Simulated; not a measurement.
# Sb2N6Ba6B2, PBE: a self-consistent calculation at fixed positions

Program: an electronic-structure code (development build), plane waves with its own PAW datasets. The cell is a known structure type with other elements put in, then strained and with its atoms displaced. It was generated, and needn't be a real material.

## Input

Lengths are in Å, energies in eV and positions fractional. Keys for the starting density, mixing and convergence are left out.

```yaml
crystal:
  lattice:
    - [5.813217, 0.02342, -0.008639]
    - [-2.886326, 4.982022, -0.003955]
    - [-0.021263, -0.023515, 14.116139]
  atoms:
    - { symbol: Sb, position: [0.010301, 0.00759, 0.003041] }
    - { symbol: Sb, position: [0.005002, 0.998919, 0.503457] }
    - { symbol: "N", position: [0.526854, 0.03459, 0.249922] }
    - { symbol: "N", position: [0.474519, 0.522345, 0.749176] }
    - { symbol: "N", position: [0.960304, 0.475036, 0.25206] }
    - { symbol: "N", position: [0.493523, 0.974421, 0.749586] }
    - { symbol: "N", position: [0.520684, 0.481924, 0.25585] }
    - { symbol: "N", position: [0.042443, 0.527441, 0.750944] }
    - { symbol: Ba, position: [0.333841, 0.674185, 0.101334] }
    - { symbol: Ba, position: [0.673701, 0.334576, 0.595009] }
    - { symbol: Ba, position: [0.330253, 0.669523, 0.396926] }
    - { symbol: Ba, position: [0.663785, 0.332096, 0.901834] }
    - { symbol: B, position: [0.332648, 0.664667, 0.745705] }
    - { symbol: B, position: [0.649549, 0.30885, 0.256119] }
    - { symbol: Ba, position: [0.002495, 0.994929, 0.249836] }
    - { symbol: Ba, position: [0.990675, 0.991711, 0.749872] }
kpoints:
  mp_grid: { grid: [4, 4, 2], shift: [0.5, 0.5, 0.0] }
magnetization:
  spin_polarized: false
scf:
  occupations: { method: fermi_dirac }
  lower_state_search: "off"
hamiltonian:
  pseudopotentials: { kind: paw }
  xc: pbe
basis:
  ecutwfc: 420
```

## Result

- Free energy: -51289.2172 eV per cell, -3205.5761 eV per atom (its zero depends on the PAW datasets)
- Energy extrapolated to zero smearing: -51288.8663 eV per cell
- Valence electrons: 126
- k-points at the start of the run: 16
- Spin: not polarised

Electrons near each atom are the smooth valence density's integral over a sphere (radii in Å: Sb 1.40, N 1.02, Ba 1.40, B 1.15). The spheres may overlap, only waves up to 11 Å⁻¹ are summed, and the values aren't ionic charges.

| Atom | Electrons |
|---|---|
| Sb 1 | 13.16 |
| Sb 2 | 13.16 |
| N 3 | 4.95 |
| N 4 | 4.84 |
| N 5 | 4.71 |
| N 6 | 4.73 |
| N 7 | 4.76 |
| N 8 | 4.81 |
| Ba 9 | 7.37 |
| Ba 10 | 7.36 |
| Ba 11 | 7.38 |
| Ba 12 | 7.36 |
| B 13 | 4.28 |
| B 14 | 4.26 |
| Ba 15 | 7.39 |
| Ba 16 | 7.39 |

Long-wave Fourier components of the smooth valence density, as its integral over the cell times exp(-iG·r), in electrons:

| h k l | d, Å | Re | Im |
|---|---|---|---|
| 0 0 1 | 14.116 | -0.48 | -0.50 |
| 0 0 2 | 7.058 | -12.8 | -0.47 |
| 1 0 0 | 5.042 | 13.3 | -0.65 |
| 1 -1 0 | 5.006 | 12.5 | -0.48 |
| 0 1 0 | 4.994 | 14.0 | 0.06 |
| 1 0 -1 | 4.754 | 5.07 | -1.03 |
| 1 0 1 | 4.742 | -5.31 | -0.25 |
| 1 -1 -1 | 4.720 | -4.42 | -0.19 |
| 1 -1 1 | 4.717 | 4.67 | 0.70 |
| 0 1 -1 | 4.713 | -4.11 | -0.22 |
| 0 0 3 | 4.705 | 0.92 | 0.45 |
| 0 1 1 | 4.703 | 5.04 | -0.77 |
| 1 0 -2 | 4.111 | 19.0 | 0.35 |
| 1 0 2 | 4.094 | 18.7 | -2.19 |

This state isn't known to be the ground state.
